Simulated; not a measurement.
# Co7V5, a composed functional: a self-consistent calculation at fixed positions

Program: an electronic-structure code (development build), plane waves with its own PAW datasets. The cell is a crystal's, with a point defect. It was generated, and needn't be a real material.

## Input

Lengths are in Å, energies in eV and positions fractional. Keys for the starting density, mixing and convergence are left out.

```yaml
crystal:
  lattice:
    - [4.543604, -0.02233, 0.059287]
    - [-2.29114, 3.997034, -0.0096]
    - [-2.16984, 1.382107, 8.498245]
  atoms:
    - { symbol: Co, position: [0.997782, 0.99958, 0.003002] }
    - { symbol: Co, position: [0.582626, 0.901138, 0.777197] }
    - { symbol: Co, position: [0.101704, 0.914031, 0.769067] }
    - { symbol: Co, position: [0.072947, 0.399428, 0.773155] }
    - { symbol: Co, position: [0.910029, 0.590035, 0.227926] }
    - { symbol: Co, position: [0.906273, 0.088282, 0.227518] }
    - { symbol: Co, position: [0.409116, 0.10343, 0.229517] }
    - { symbol: V, position: [0.172974, 0.834994, 0.502902] }
    - { symbol: V, position: [0.826501, 0.169121, 0.502957] }
    - { symbol: V, position: [0.343374, 0.656522, 0.039334] }
    - { symbol: V, position: [0.658685, 0.344425, 0.960245] }
    - { symbol: V, position: [0.452504, 0.55379, 0.348421] }
kpoints:
  mp_grid: { grid: [5, 5, 2], shift: [0.0, 0.5, 0.5] }
magnetization:
  spin_polarized: false
scf:
  occupations: { method: fermi_dirac, width: 0.124 }
  lower_state_search: "off"
hamiltonian:
  pseudopotentials: { kind: paw }
  xc: { exchange: rpw86, correlation: lyp }
basis:
  ecutwfc: 420
```

## Result

- Free energy: -50744.3595 eV per cell, -4228.6966 eV per atom (its zero depends on the PAW datasets)
- Energy extrapolated to zero smearing: -50743.8057 eV per cell
- Valence electrons: 184
- k-points at the start of the run: 25
- Spin: not polarised

Electrons near each atom are the smooth valence density's integral over a sphere (radii in Å: Co 1.39, V 1.40). The spheres may overlap, only waves up to 11 Å⁻¹ are summed, and the values aren't ionic charges.

| Atom | Electrons |
|---|---|
| Co 1 | 17.19 |
| Co 2 | 17.12 |
| Co 3 | 17.06 |
| Co 4 | 17.06 |
| Co 5 | 17.31 |
| Co 6 | 17.32 |
| Co 7 | 17.32 |
| V 8 | 12.27 |
| V 9 | 12.26 |
| V 10 | 12.38 |
| V 11 | 12.28 |
| V 12 | 12.41 |

Long-wave Fourier components of the smooth valence density, as its integral over the cell times exp(-iG·r), in electrons:

| h k l | d, Å | Re | Im |
|---|---|---|---|
| 0 0 1 | 8.519 | 22.2 | -9.82 |
| 0 0 2 | 4.259 | -34.1 | 9.12 |
| 0 1 0 | 3.932 | 27.2 | 1.93 |
| 1 -1 -1 | 3.906 | 26.7 | 6.62 |
| 1 0 0 | 3.900 | 26.5 | -2.49 |
| 0 1 1 | 3.816 | -6.29 | 6.45 |
| 1 -1 0 | 3.804 | -8.11 | 4.89 |
| 1 0 -1 | 3.728 | -5.86 | -5.09 |
| 1 0 1 | 3.389 | 11.7 | 9.18 |
| 0 1 -1 | 3.366 | 11.0 | -9.15 |
| 1 -1 -2 | 3.342 | 10.6 | -5.74 |
| 1 -1 1 | 3.159 | -5.03 | -9.78 |
| 0 1 2 | 3.159 | -4.68 | -7.79 |
| 1 0 -2 | 3.075 | -4.51 | 10.7 |

This state isn't known to be the ground state.
